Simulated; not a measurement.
# C2H4Br2O2, PBE: a self-consistent calculation at fixed positions

Program: an electronic-structure code (development build), plane waves with its own PAW datasets. The cell is a known structure type with other elements put in, at an estimated volume. It was generated, and needn't be a real material.

## Input

Lengths are in Å, energies in eV and positions fractional. Keys for the starting density, mixing and convergence are left out.

```yaml
crystal:
  lattice:
    - [6.723363, 0.0, 0.0]
    - [0.0, 4.120588, 0.0]
    - [-1.558267, 0.0, 4.738115]
  atoms:
    - { symbol: C, position: [0.1916, 0.8602, 0.3506] }
    - { symbol: C, position: [0.8084, 0.3602, 0.6494] }
    - { symbol: H, position: [0.15, 0.6089, 0.292] }
    - { symbol: H, position: [0.85, 0.1089, 0.708] }
    - { symbol: H, position: [0.265, 0.894, 0.572] }
    - { symbol: H, position: [0.735, 0.394, 0.428] }
    - { symbol: Br, position: [0.3661, 0.9939, 0.1699] }
    - { symbol: Br, position: [0.6339, 0.4939, 0.8301] }
    - { symbol: O, position: [0.014, 0.0425, 0.2628] }
    - { symbol: O, position: [0.986, 0.5425, 0.7372] }
kpoints:
  mp_grid: { grid: [3, 5, 4], shift: [0.5, 0.0, 0.0] }
magnetization:
  spin_polarized: false
scf:
  occupations: { method: fermi_dirac }
  lower_state_search: "off"
hamiltonian:
  pseudopotentials: { kind: paw }
  xc: pbe
basis:
  ecutwfc: 420
```

## Result

- Free energy: -7260.6376 eV per cell, -726.0638 eV per atom (its zero depends on the PAW datasets)
- Energy extrapolated to zero smearing: -7260.5039 eV per cell
- Valence electrons: 38
- k-points at the start of the run: 21
- Spin: not polarised

Electrons near each atom are the smooth valence density's integral over a sphere (radii in Å: C 1.06, H 0.66, Br 1.40, O 0.95). The spheres may overlap, only waves up to 11 Å⁻¹ are summed, and the values aren't ionic charges.

| Atom | Electrons |
|---|---|
| C 1 | 4.93 |
| C 2 | 4.93 |
| H 3 | 0.85 |
| H 4 | 0.85 |
| H 5 | 0.89 |
| H 6 | 0.89 |
| Br 7 | 6.37 |
| Br 8 | 6.37 |
| O 9 | 5.66 |
| O 10 | 5.66 |

Long-wave Fourier components of the smooth valence density, as its integral over the cell times exp(-iG·r), in electrons:

| h k l | d, Å | Re | Im |
|---|---|---|---|
| 1 0 0 | 6.387 | 7.04 | 0.00 |
| 0 0 1 | 4.738 | -1.77 | 0.00 |
| 1 0 -1 | 4.545 | 6.88 | 0.00 |
| 1 1 0 | 3.462 | 5.27 | -9.18 |
| 1 -1 0 | 3.462 | -5.27 | -9.18 |
| 1 0 1 | 3.339 | -13.3 | 0.00 |
| 2 0 0 | 3.193 | 2.98 | 0.00 |
| 2 0 -1 | 3.142 | 2.09 | 0.00 |
| 0 1 1 | 3.109 | 1.18 | -14.8 |
| 0 1 -1 | 3.109 | -1.18 | 14.8 |
| 1 1 -1 | 3.053 | -1.83 | 5.64 |
| 1 -1 -1 | 3.053 | 1.83 | 5.64 |
| 1 1 1 | 2.594 | -3.39 | -4.80 |
| 1 -1 1 | 2.594 | 3.39 | -4.80 |

This state isn't known to be the ground state.
